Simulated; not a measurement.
# Ag5S4PCl2, PBE: a self-consistent calculation at fixed positions

Program: an electronic-structure code (development build), plane waves with its own PAW datasets. The cell is strained, with displaced atoms. It was generated, and needn't be a real material.

## Input

Lengths are in Å, energies in eV and positions fractional. Keys for the starting density, mixing and convergence are left out.

```yaml
crystal:
  lattice:
    - [-7.392886, -0.076822, -0.050729]
    - [0.042956, -0.144985, 5.94656]
    - [0.079146, 5.505578, 2.84475]
  atoms:
    - { symbol: Ag, position: [0.507796, 0.393566, 0.999379] }
    - { symbol: Ag, position: [0.7895, 0.68781, 0.378116] }
    - { symbol: Ag, position: [0.214221, 0.068454, 0.615907] }
    - { symbol: Ag, position: [0.226178, 0.692629, 0.362154] }
    - { symbol: Ag, position: [0.778391, 0.058591, 0.624483] }
    - { symbol: S, position: [0.003879, 0.41805, 0.702147] }
    - { symbol: S, position: [0.009015, 0.095376, 0.312227] }
    - { symbol: P, position: [0.003228, 0.434171, 0.011067] }
    - { symbol: S, position: [0.210377, 0.634254, 0.017274] }
    - { symbol: S, position: [0.77596, 0.638094, 0.00308] }
    - { symbol: Cl, position: [0.507632, 0.938289, 0.353823] }
    - { symbol: Cl, position: [0.51419, 0.296278, 0.644366] }
kpoints:
  mp_grid: { grid: [3, 4, 3], shift: [0.0, 0.5, 0.5] }
magnetization:
  spin_polarized: false
scf:
  occupations: { method: fermi_dirac }
  lower_state_search: "off"
hamiltonian:
  pseudopotentials: { kind: paw }
  xc: pbe
basis:
  ecutwfc: 420
```

## Result

- Free energy: -44478.0539 eV per cell, -3706.5045 eV per atom (its zero depends on the PAW datasets)
- Energy extrapolated to zero smearing: -44478.0539 eV per cell
- Valence electrons: 138
- k-points at the start of the run: 18
- Spin: not polarised

Electrons near each atom are the smooth valence density's integral over a sphere (radii in Å: Ag 1.40, S 1.32, P 1.39, Cl 1.28). The spheres may overlap, only waves up to 11 Å⁻¹ are summed, and the values aren't ionic charges.

| Atom | Electrons |
|---|---|
| Ag 1 | 18.02 |
| Ag 2 | 18.06 |
| Ag 3 | 18.03 |
| Ag 4 | 18.10 |
| Ag 5 | 18.02 |
| S 6 | 5.62 |
| S 7 | 5.58 |
| P 8 | 5.87 |
| S 9 | 5.71 |
| S 10 | 5.55 |
| Cl 11 | 6.26 |
| Cl 12 | 6.27 |

Long-wave Fourier components of the smooth valence density, as its integral over the cell times exp(-iG·r), in electrons:

| h k l | d, Å | Re | Im |
|---|---|---|---|
| 1 0 0 | 7.391 | 0.62 | 1.15 |
| 0 0 1 | 5.572 | -27.6 | -2.09 |
| 0 1 0 | 5.349 | -0.53 | 5.04 |
| 0 1 1 | 5.142 | -1.11 | 4.72 |
| 1 0 -1 | 4.496 | -13.5 | 0.38 |
| 1 0 1 | 4.405 | -18.7 | -0.31 |
| 1 -1 0 | 4.340 | 8.25 | -11.9 |
| 1 1 0 | 4.327 | 8.48 | 11.2 |
| 1 -1 -1 | 4.266 | 6.49 | -12.4 |
| 1 1 1 | 4.177 | 8.90 | 10.1 |
| 2 0 0 | 3.696 | -26.5 | -2.48 |
| 0 1 -1 | 3.220 | -57.9 | -27.2 |
| 2 0 -1 | 3.110 | 35.0 | -3.35 |
| 0 1 2 | 3.084 | -51.2 | -29.4 |

This state isn't known to be the ground state.
